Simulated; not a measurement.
# Rh3NB2, PBE +U with spin-orbit coupling: a self-consistent calculation at fixed positions

Program: an electronic-structure code (development build), plane waves with its own PAW datasets. The cell is a known structure type with other elements put in, at an estimated volume. It was generated, and needn't be a real material.

## Input

Lengths are in Å, energies in eV and positions fractional. Keys for the starting density, mixing and convergence are left out.

```yaml
crystal:
  lattice:
    - [2.399887, 4.156721, 0.0]
    - [-2.399887, 4.156721, 0.0]
    - [0.0, 0.0, 2.729042]
  atoms:
    - { symbol: Rh, position: [0.5, 0.5, 0.5], spin: 1, spin_axis: [0.0, 0.0, 1.0] }
    - { symbol: Rh, position: [0.5, 0.0, 0.5], spin: 1, spin_axis: [0.0, 0.0, 1.0] }
    - { symbol: Rh, position: [0.0, 0.5, 0.5], spin: 1, spin_axis: [0.0, 0.0, 1.0] }
    - { symbol: "N", position: [0.0, 0.0, 0.0] }
    - { symbol: B, position: [0.3333, 0.3334, 0.0] }
    - { symbol: B, position: [0.6666, 0.6667, 0.0] }
kpoints:
  mp_grid: { grid: [4, 4, 7], shift: [0.0, 0.0, 0.0] }
magnetization:
  noncollinear: true
  spin_orbit: true
scf:
  occupations: { method: fermi_dirac, width: 0.137 }
hamiltonian:
  pseudopotentials: { kind: paw_fr }
  xc: pbe
  hubbard:
    sites: [{ species: Rh, l: d, u_eff: 3.22 }]
    projectors: all-electron-ortho-atomic
basis:
  ecutwfc: 420
```

## Result

- Free energy: -19891.5428 eV per cell, -3315.2571 eV per atom (its zero depends on the PAW datasets)
- Energy extrapolated to zero smearing: -19891.4435 eV per cell
- Valence electrons: 62
- k-points at the start of the run: 40
- Spin: spinor wavefunctions
- Total spin moment of the cell: about (0.0, 0.0, 0.6) μB

Electrons near each atom are the smooth valence density's integral over a sphere (radii in Å: Rh 1.40, N 1.02, B 1.15). The spheres may overlap, only waves up to 11 Å⁻¹ are summed, and the values aren't ionic charges. The spin moments are the program's own, under a smooth weight round each atom that overlaps its neighbours', so an atom can show some of a neighbour's spin and they needn't add up to the total.

| Atom | Electrons | Spin moment (x, y, z), μB |
|---|---|---|
| Rh 1 | 17.77 | 0.00, 0.00, 0.01 |
| Rh 2 | 17.77 | 0.00, 0.00, 0.01 |
| Rh 3 | 17.77 | 0.00, 0.00, 0.01 |
| N 4 | 4.22 | 0.00, 0.00, 0.49 |
| B 5 | 4.32 | 0.00, 0.00, 0.01 |
| B 6 | 4.32 | 0.00, 0.00, 0.01 |

Eigenvalues of the Hubbard occupation matrices (spin and orbital together):

- Rh 1 4d: 0.77 0.77 0.77 0.78 0.78 0.79 0.86 0.86 0.92 0.93
- Rh 2 4d: 0.77 0.77 0.77 0.78 0.78 0.79 0.86 0.86 0.92 0.93
- Rh 3 4d: 0.77 0.77 0.77 0.78 0.78 0.79 0.86 0.86 0.92 0.93

Long-wave Fourier components of the smooth valence density, as its integral over the cell times exp(-iG·r), in electrons:

| h k l | d, Å | Re | Im |
|---|---|---|---|
| 0 1 0 | 4.157 | -11.2 | 0.00 |
| 1 0 0 | 4.157 | -11.2 | 0.00 |
| 1 1 0 | 4.157 | -11.2 | 0.00 |
| 0 0 1 | 2.729 | -24.3 | 0.00 |
| 1 -1 0 | 2.400 | -4.24 | 0.00 |
| 1 2 0 | 2.400 | -4.24 | 0.00 |
| 2 1 0 | 2.400 | -4.24 | 0.00 |
| 0 1 1 | 2.281 | 9.60 | 0.00 |
| 0 1 -1 | 2.281 | 9.60 | 0.00 |
| 1 0 1 | 2.281 | 9.60 | 0.00 |
| 1 0 -1 | 2.281 | 9.60 | 0.00 |
| 1 1 1 | 2.281 | 9.60 | 0.00 |
| 1 1 -1 | 2.281 | 9.60 | 0.00 |
| 0 2 0 | 2.078 | 22.8 | 0.00 |

This state isn't known to be the ground state.
